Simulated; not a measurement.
# Pt4Tm2, a composed functional: a self-consistent calculation at fixed positions

Program: an electronic-structure code (development build), plane waves with its own PAW datasets. The cell is a known structure type with other elements put in, at an estimated volume. It was generated, and needn't be a real material.

## Input

Lengths are in Å, energies in eV and positions fractional. Keys for the starting density, mixing and convergence are left out.

```yaml
crystal:
  lattice:
    - [0.0, 3.86138, 3.86138]
    - [3.86138, 0.0, 3.86138]
    - [3.86138, 3.86138, 0.0]
  atoms:
    - { symbol: Pt, position: [0.625, 0.625, 0.625] }
    - { symbol: Pt, position: [0.125, 0.625, 0.625] }
    - { symbol: Pt, position: [0.625, 0.625, 0.125] }
    - { symbol: Pt, position: [0.625, 0.125, 0.625] }
    - { symbol: Tm, position: [0.0, 0.0, 0.0] }
    - { symbol: Tm, position: [0.25, 0.25, 0.25] }
kpoints:
  mp_grid: { grid: [4, 4, 4], shift: [0.0, 0.0, 0.0] }
magnetization:
  spin_polarized: false
scf:
  occupations: { method: fermi_dirac, width: 0.036 }
  lower_state_search: "off"
hamiltonian:
  pseudopotentials: { kind: paw }
  xc: { exchange: { pbe: 0.78, slater: 0.22 }, correlation: lyp }
basis:
  ecutwfc: 420
```

## Result

- Free energy: -75382.0725 eV per cell, -12563.6787 eV per atom (its zero depends on the PAW datasets)
- Energy extrapolated to zero smearing: -75381.9603 eV per cell
- Valence electrons: 118
- k-points at the start of the run: 8
- Spin: not polarised

Electrons near each atom are the smooth valence density's integral over a sphere (radii in Å: Pt 1.40, Tm 1.40). The spheres may overlap, only waves up to 11 Å⁻¹ are summed, and the values aren't ionic charges.

| Atom | Electrons |
|---|---|
| Pt 1 | 17.06 |
| Pt 2 | 17.06 |
| Pt 3 | 17.06 |
| Pt 4 | 17.06 |
| Tm 5 | 20.89 |
| Tm 6 | 20.89 |

Long-wave Fourier components of the smooth valence density, as its integral over the cell times exp(-iG·r), in electrons:

| h k l | d, Å | Re | Im |
|---|---|---|---|
| 0 1 0 | 4.459 | -1.21 | 1.21 |
| 1 0 0 | 4.459 | -1.21 | 1.21 |
| 1 1 1 | 4.459 | -1.21 | -1.21 |
| 0 0 1 | 4.459 | -1.21 | 1.21 |
| 1 1 2 | 2.730 | 29.7 | 0.00 |
| 1 2 1 | 2.730 | 29.7 | 0.00 |
| 1 -1 0 | 2.730 | 29.7 | 0.00 |
| 2 1 1 | 2.730 | 29.7 | 0.00 |
| 0 1 -1 | 2.730 | 29.7 | 0.00 |
| 1 0 -1 | 2.730 | 29.7 | 0.00 |
| 0 2 1 | 2.329 | 24.8 | 24.8 |
| 1 2 2 | 2.329 | 24.8 | -24.8 |
| 2 0 1 | 2.329 | 24.8 | 24.8 |
| 2 1 2 | 2.329 | 24.8 | -24.8 |

This state isn't known to be the ground state.
